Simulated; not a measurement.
# Ba4Ge2Ga2N2, HSE06: a self-consistent calculation at fixed positions

Program: an electronic-structure code (development build), plane waves with its own PAW datasets. The cell is strained, with displaced atoms. It was generated, and needn't be a real material.

## Input

Lengths are in Å, energies in eV and positions fractional. Keys for the starting density, mixing and convergence are left out.

```yaml
crystal:
  lattice:
    - [7.581686, 0.088118, -0.080224]
    - [0.051176, 4.275418, -0.027757]
    - [-3.248136, -0.094725, 8.890834]
  atoms:
    - { symbol: Ba, position: [0.794327, 0.248194, 0.040646] }
    - { symbol: Ba, position: [0.204487, 0.750518, 0.961833] }
    - { symbol: Ba, position: [0.811721, 0.246829, 0.619418] }
    - { symbol: Ba, position: [0.192657, 0.748383, 0.380704] }
    - { symbol: Ge, position: [0.33797, 0.25387, 0.700452] }
    - { symbol: Ge, position: [0.660088, 0.752461, 0.297149] }
    - { symbol: Ga, position: [0.460836, 0.237331, 0.251118] }
    - { symbol: Ga, position: [0.540916, 0.743421, 0.752551] }
    - { symbol: "N", position: [0.190115, 0.253853, 0.17677] }
    - { symbol: "N", position: [0.818229, 0.756726, 0.824756] }
kpoints:
  mp_grid: { grid: [2, 3, 1], shift: [0, 0, 0] }
magnetization:
  spin_polarized: false
scf:
  occupations: { method: fermi_dirac }
hamiltonian:
  pseudopotentials: { kind: paw }
  xc: hse06
basis:
  ecutwfc: 420
```

## Result

The hybrid ran on the mesh above. Its free energy and density were then corrected to a 3×4×2 mesh, by adding the change that a PBE run showed between the two meshes.

- Free energy: -40749.8183 eV per cell, -4074.9818 eV per atom (its zero depends on the PAW datasets)
- Valence electrons: 104
- k-points at the start of the run: 4
- Spin: not polarised

Electrons near each atom are the smooth valence density's integral over a sphere (radii in Å: Ba 1.40, Ge 1.40, Ga 1.40, N 1.02). The spheres may overlap, only waves up to 11 Å⁻¹ are summed, and the values aren't ionic charges.

| Atom | Electrons |
|---|---|
| Ba 1 | 7.35 |
| Ba 2 | 7.36 |
| Ba 3 | 7.34 |
| Ba 4 | 7.33 |
| Ge 5 | 12.87 |
| Ge 6 | 12.88 |
| Ga 7 | 12.27 |
| Ga 8 | 12.19 |
| N 9 | 4.72 |
| N 10 | 4.69 |

Long-wave Fourier components of the smooth valence density, as its integral over the cell times exp(-iG·r), in electrons:

| h k l | d, Å | Re | Im |
|---|---|---|---|
| 0 0 1 | 8.855 | 0.60 | -0.21 |
| 1 0 0 | 7.093 | -23.2 | -0.12 |
| 1 0 -1 | 6.837 | 4.89 | -0.23 |
| 1 0 1 | 4.775 | 6.91 | 0.72 |
| 1 0 -2 | 4.545 | 34.1 | 0.18 |
| 0 0 2 | 4.428 | -34.9 | 0.11 |
| 0 1 0 | 4.274 | 0.51 | 0.04 |
| 0 1 -1 | 3.869 | 2.36 | 1.77 |
| 0 1 1 | 3.830 | -2.22 | -0.87 |
| 2 0 -1 | 3.785 | 15.5 | -0.46 |
| 1 1 0 | 3.690 | -13.3 | 0.50 |
| 1 1 -1 | 3.669 | -2.34 | -1.49 |
| 1 -1 0 | 3.633 | 12.9 | 0.49 |
| 1 -1 -1 | 3.581 | 2.88 | -1.63 |

This state isn't known to be the ground state.
